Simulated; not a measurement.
# Mn2Ti2O6, PBE +U: a self-consistent calculation at fixed positions

Program: an electronic-structure code (development build), plane waves with its own PAW datasets. The cell matches entry 9005866 of the Crystallography Open Database, at 0.986 times its volume per atom.

## Input

Lengths are in Å, energies in eV and positions fractional. Keys for the starting density, mixing and convergence are left out.

```yaml
crystal:
  lattice:
    - [2.59018044, 1.49543732, 4.54505257]
    - [-2.59018044, 1.49543732, 4.54505257]
    - [0.0, -2.99088459, 4.54505257]
  atoms:
    - { symbol: Mn, position: [0.27616, 0.27616, 0.27616] }
    - { symbol: Mn, position: [0.77616, 0.77616, 0.77616] }
    - { symbol: Ti, position: [0.0, 0.0, 0.0] }
    - { symbol: Ti, position: [0.5, 0.5, 0.5] }
    - { symbol: O, position: [0.1235, 0.346, 0.7207] }
    - { symbol: O, position: [0.7207, 0.1235, 0.346] }
    - { symbol: O, position: [0.346, 0.7207, 0.1235] }
    - { symbol: O, position: [0.2207, 0.846, 0.6235] }
    - { symbol: O, position: [0.846, 0.6235, 0.2207] }
    - { symbol: O, position: [0.6235, 0.2207, 0.846] }
kpoints:
  mp_grid: { grid: [4, 4, 4], shift: [0.5, 0.5, 0.5] }
magnetization:
  spin_polarized: true
scf:
  occupations: { method: fermi_dirac, width: 0.0706 }
hamiltonian:
  pseudopotentials: { kind: paw }
  xc: pbe
  hubbard:
    projectors: all-electron-ortho-atomic
    sites:
      - { species: Mn, l: d, u_eff: 5.79 }
      - { species: Ti, l: d, u_eff: 4.75 }
basis:
  ecutwfc: 420
```

## Result

- Free energy: -16200.2383 eV per cell, -1620.0238 eV per atom (its zero depends on the PAW datasets)
- Energy extrapolated to zero smearing: -16200.2383 eV per cell
- Valence electrons: 90
- k-points at the start of the run: 32 (the crystal's symmetry wasn't imposed)
- Spin: collinear
- Total spin moment of the cell: about 0.0 μB

Electrons near each atom are the smooth valence density's integral over a sphere (radii in Å: Mn 1.40, Ti 1.40, O 0.95). The spheres may overlap, only waves up to 11 Å⁻¹ are summed, and the values aren't ionic charges. The spin moments are the program's own, from other spheres that don't overlap.

| Atom | Electrons | Spin moment, μB |
|---|---|---|
| Mn 1 | 14.19 | -4.18 |
| Mn 2 | 14.19 | 4.18 |
| Ti 3 | 11.99 | 0.03 |
| Ti 4 | 11.99 | -0.03 |
| O 5 | 5.80 | -0.01 |
| O 6 | 5.80 | -0.01 |
| O 7 | 5.80 | -0.01 |
| O 8 | 5.80 | 0.01 |
| O 9 | 5.80 | 0.01 |
| O 10 | 5.80 | 0.01 |

Long-wave Fourier components of the smooth valence density, as its integral over the cell times exp(-iG·r), in electrons:

| h k l | d, Å | Re | Im |
|---|---|---|---|
| 0 1 1 | 3.748 | -0.34 | 9.76 |
| 1 0 1 | 3.748 | -0.34 | 9.76 |
| 1 1 0 | 3.748 | -0.34 | 9.76 |
| 1 1 2 | 2.714 | 24.1 | -13.4 |
| 1 2 1 | 2.714 | 24.1 | -13.4 |
| 2 1 1 | 2.714 | 24.1 | -13.4 |
| 1 -1 0 | 2.590 | 20.3 | 0.00 |
| 0 1 -1 | 2.590 | 20.3 | 0.00 |
| 1 0 -1 | 2.590 | 20.3 | 0.00 |
| 2 2 2 | 2.272 | -14.0 | -0.45 |
| 0 2 1 | 2.250 | -15.0 | -5.96 |
| 2 0 1 | 2.250 | 15.0 | 5.96 |
| 0 1 2 | 2.250 | 15.0 | 5.96 |
| 1 0 2 | 2.250 | -15.0 | -5.96 |

This state isn't known to be the ground state.
